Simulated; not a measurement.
# Zr2Cu2, a composed functional: a self-consistent calculation at fixed positions

Program: an electronic-structure code (development build), plane waves with its own PAW datasets. The cell is a known structure type with other elements put in, at an estimated volume. It was generated, and needn't be a real material.

## Input

Lengths are in Å, energies in eV and positions fractional. Keys for the starting density, mixing and convergence are left out.

```yaml
crystal:
  lattice:
    - [3.219176, 0.0, 0.0]
    - [0.0, 3.219176, 0.0]
    - [0.0, 0.0, 6.097583]
  atoms:
    - { symbol: Zr, position: [0.0, 0.5, 0.65] }
    - { symbol: Zr, position: [0.5, 0.0, 0.35] }
    - { symbol: Cu, position: [0.0, 0.5, 0.1] }
    - { symbol: Cu, position: [0.5, 0.0, 0.9] }
kpoints:
  mp_grid: { grid: [4, 4, 2], shift: [0, 0, 0] }
magnetization:
  spin_polarized: false
scf:
  occupations: { method: fermi_dirac }
hamiltonian:
  pseudopotentials: { kind: paw }
  xc:
    exchange: pbe
    correlation: pbe
    exx: [{ coeff: 0.179, omega: 0.458 }, { coeff: 0.133 }]
basis:
  ecutwfc: 420
```

## Result

The hybrid ran on the mesh above. Its free energy and density were then corrected to a 6×6×3 mesh, by adding the change that a PBE run showed between the two meshes.

- Free energy: -21619.6811 eV per cell, -5404.9203 eV per atom (its zero depends on the PAW datasets)
- Valence electrons: 62
- k-points at the start of the run: 12
- Spin: not polarised

Electrons near each atom are the smooth valence density's integral over a sphere (radii in Å: Zr 1.40, Cu 1.40). The spheres may overlap, only waves up to 11 Å⁻¹ are summed, and the values aren't ionic charges.

| Atom | Electrons |
|---|---|
| Zr 1 | 10.25 |
| Zr 2 | 10.25 |
| Cu 3 | 18.85 |
| Cu 4 | 18.85 |

Long-wave Fourier components of the smooth valence density, as the integral over the cell of the density times exp(-iG·r), in electrons:

| h k l | d, Å | Re | Im |
|---|---|---|---|
| 0 0 1 | 6.098 | 16.9 | 0.00 |
| 0 0 2 | 3.049 | 5.45 | 0.00 |
| 0 1 1 | 2.847 | 0.00 | 7.84 |
| 0 1 -1 | 2.847 | 0.00 | -7.84 |
| 1 0 1 | 2.847 | 0.00 | -7.84 |
| 1 0 -1 | 2.847 | 0.00 | 7.84 |
| 1 1 0 | 2.276 | -32.9 | 0.00 |
| 1 -1 0 | 2.276 | -32.9 | 0.00 |
| 0 1 2 | 2.214 | 0.00 | 30.5 |
| 0 1 -2 | 2.214 | 0.00 | -30.5 |
| 1 0 2 | 2.214 | 0.00 | -30.5 |
| 1 0 -2 | 2.214 | 0.00 | 30.5 |
| 1 1 1 | 2.132 | -15.2 | 0.00 |
| 1 1 -1 | 2.132 | -15.2 | 0.00 |

This state isn't known to be the ground state.
